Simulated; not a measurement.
# CmO2, HSE06: a self-consistent calculation at fixed positions

Program: an electronic-structure code (development build), plane waves with its own PAW datasets. The cell is strained, with displaced atoms. It was generated, and needn't be a real material.

## Input

Lengths are in Å, energies in eV and positions fractional. Keys for the starting density, mixing and convergence are left out.

```yaml
crystal:
  lattice:
    - [0.003659, 2.72082, 2.613846]
    - [2.762962, -0.119912, 2.737417]
    - [2.583955, 2.665386, 0.059094]
  atoms:
    - { symbol: Cm, position: [0.988375, 0.014259, 0.012083], spin: 7.0 }
    - { symbol: O, position: [0.227874, 0.262572, 0.272215] }
    - { symbol: O, position: [0.7691, 0.733351, 0.74719] }
kpoints:
  mp_grid: { grid: [4, 3, 4], shift: [0, 0, 0] }
magnetization:
  spin_polarized: true
scf:
  occupations: { method: fermi_dirac }
hamiltonian:
  pseudopotentials: { kind: paw }
  xc: hse06
basis:
  ecutwfc: 420
```

## Result

The hybrid ran on the mesh above. Its free energy and density were then corrected to a 6×6×6 mesh, by adding the change that a PBE run showed between the two meshes.

- Free energy: -17329.2913 eV per cell, -5776.4304 eV per atom (its zero depends on the PAW datasets)
- Valence electrons: 30
- k-points at the start of the run: 26
- Spin: collinear
- Total spin moment of the cell: about 6.0 μB

Electrons near each atom are the smooth valence density's integral over a sphere (radii in Å: Cm 1.40, O 0.95). The spheres may overlap, only waves up to 11 Å⁻¹ are summed, and the values aren't ionic charges. The spin moments are the program's own, from other spheres that don't overlap.

| Atom | Electrons | Spin moment, μB |
|---|---|---|
| Cm 1 | 15.43 | 5.79 |
| O 2 | 5.75 | -0.18 |
| O 3 | 5.74 | -0.18 |

Long-wave Fourier components of the smooth valence density, as the integral over the cell of the density times exp(-iG·r), in electrons:

| h k l | d, Å | Re | Im |
|---|---|---|---|
| 0 1 0 | 3.268 | 9.42 | -0.92 |
| 1 1 1 | 3.084 | 10.1 | -0.91 |
| 1 0 0 | 3.070 | 10.9 | 0.72 |
| 0 0 1 | 2.989 | 8.75 | -0.68 |
| 1 0 1 | 2.748 | 0.06 | 0.42 |
| 0 1 1 | 2.663 | -0.04 | -0.98 |
| 1 1 0 | 2.641 | -0.07 | -0.32 |
| 1 -1 0 | 1.976 | 11.0 | 0.83 |
| 1 2 1 | 1.942 | 10.7 | -1.07 |
| 0 1 -1 | 1.924 | 10.8 | 0.36 |
| 2 1 1 | 1.885 | 10.3 | -0.25 |
| 1 1 2 | 1.855 | 9.97 | -1.32 |
| 1 0 -1 | 1.815 | 9.53 | 1.02 |
| 1 -1 1 | 1.698 | 4.40 | 0.29 |

This state isn't known to be the ground state. The atoms' spin moments are those before the correction to the finer mesh. An open f shell has many self-consistent states, and a run often ends in a higher one.
